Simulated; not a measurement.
# O6Si2In2, a composed functional: a self-consistent calculation at fixed positions

Program: an electronic-structure code (development build), plane waves with its own PAW datasets. The cell is a known structure type with other elements put in, at an estimated volume. It was generated, and needn't be a real material.

## Input

Lengths are in Å, energies in eV and positions fractional. Keys for the starting density, mixing and convergence are left out.

```yaml
crystal:
  lattice:
    - [1.619446, 2.804958, 0.0]
    - [-1.619446, 2.804958, 0.0]
    - [0.0, 0.0, 11.780367]
  atoms:
    - { symbol: O, position: [0.3333, 0.3334, 0.0861] }
    - { symbol: O, position: [0.6666, 0.6667, 0.5861] }
    - { symbol: O, position: [0.3333, 0.3334, 0.4139] }
    - { symbol: O, position: [0.6667, 0.6667, 0.9139] }
    - { symbol: O, position: [0.0, 0.0, 0.25] }
    - { symbol: O, position: [0.0, 0.0, 0.75] }
    - { symbol: Si, position: [0.3333, 0.3334, 0.25] }
    - { symbol: Si, position: [0.6666, 0.6667, 0.75] }
    - { symbol: In, position: [0.0, 0.0, 0.0] }
    - { symbol: In, position: [0.0, 0.0, 0.5] }
kpoints:
  mp_grid: { grid: [6, 6, 2], shift: [0.0, 0.0, 0.0] }
magnetization:
  spin_polarized: false
scf:
  occupations: { method: fermi_dirac }
  lower_state_search: "off"
hamiltonian:
  pseudopotentials: { kind: paw }
  xc: { exchange: slater, correlation: pbe }
basis:
  ecutwfc: 420
```

## Result

- Free energy: -15278.7837 eV per cell, -1527.8784 eV per atom (its zero depends on the PAW datasets)
- Energy extrapolated to zero smearing: -15278.7516 eV per cell
- Valence electrons: 70
- k-points at the start of the run: 40
- Spin: not polarised

Electrons near each atom are the smooth valence density's integral over a sphere (radii in Å: O 0.95, Si 1.40, In 1.40). The spheres may overlap, only waves up to 11 Å⁻¹ are summed, and the values aren't ionic charges.

| Atom | Electrons |
|---|---|
| O 1 | 5.71 |
| O 2 | 5.71 |
| O 3 | 5.71 |
| O 4 | 5.71 |
| O 5 | 5.73 |
| O 6 | 5.73 |
| Si 7 | 4.50 |
| Si 8 | 4.50 |
| In 9 | 11.92 |
| In 10 | 11.92 |

Long-wave Fourier components of the smooth valence density, as its integral over the cell times exp(-iG·r), in electrons:

| h k l | d, Å | Re | Im |
|---|---|---|---|
| 0 0 2 | 5.890 | 15.7 | 0.00 |
| 0 0 4 | 2.945 | 15.4 | 0.00 |
| 0 1 0 | 2.805 | 13.4 | 0.00 |
| 1 0 0 | 2.805 | 13.4 | 0.00 |
| 1 1 0 | 2.805 | 13.4 | 0.00 |
| 0 1 1 | 2.729 | -8.55 | 0.00 |
| 0 1 -1 | 2.729 | 8.55 | 0.00 |
| 1 0 1 | 2.729 | -8.55 | 0.00 |
| 1 0 -1 | 2.729 | 8.55 | 0.00 |
| 1 1 1 | 2.729 | 8.55 | 0.00 |
| 1 1 -1 | 2.729 | -8.55 | 0.00 |
| 0 1 2 | 2.533 | 1.88 | 0.00 |
| 0 1 -2 | 2.533 | 1.88 | 0.00 |
| 1 0 2 | 2.533 | 1.88 | 0.00 |

This state isn't known to be the ground state.
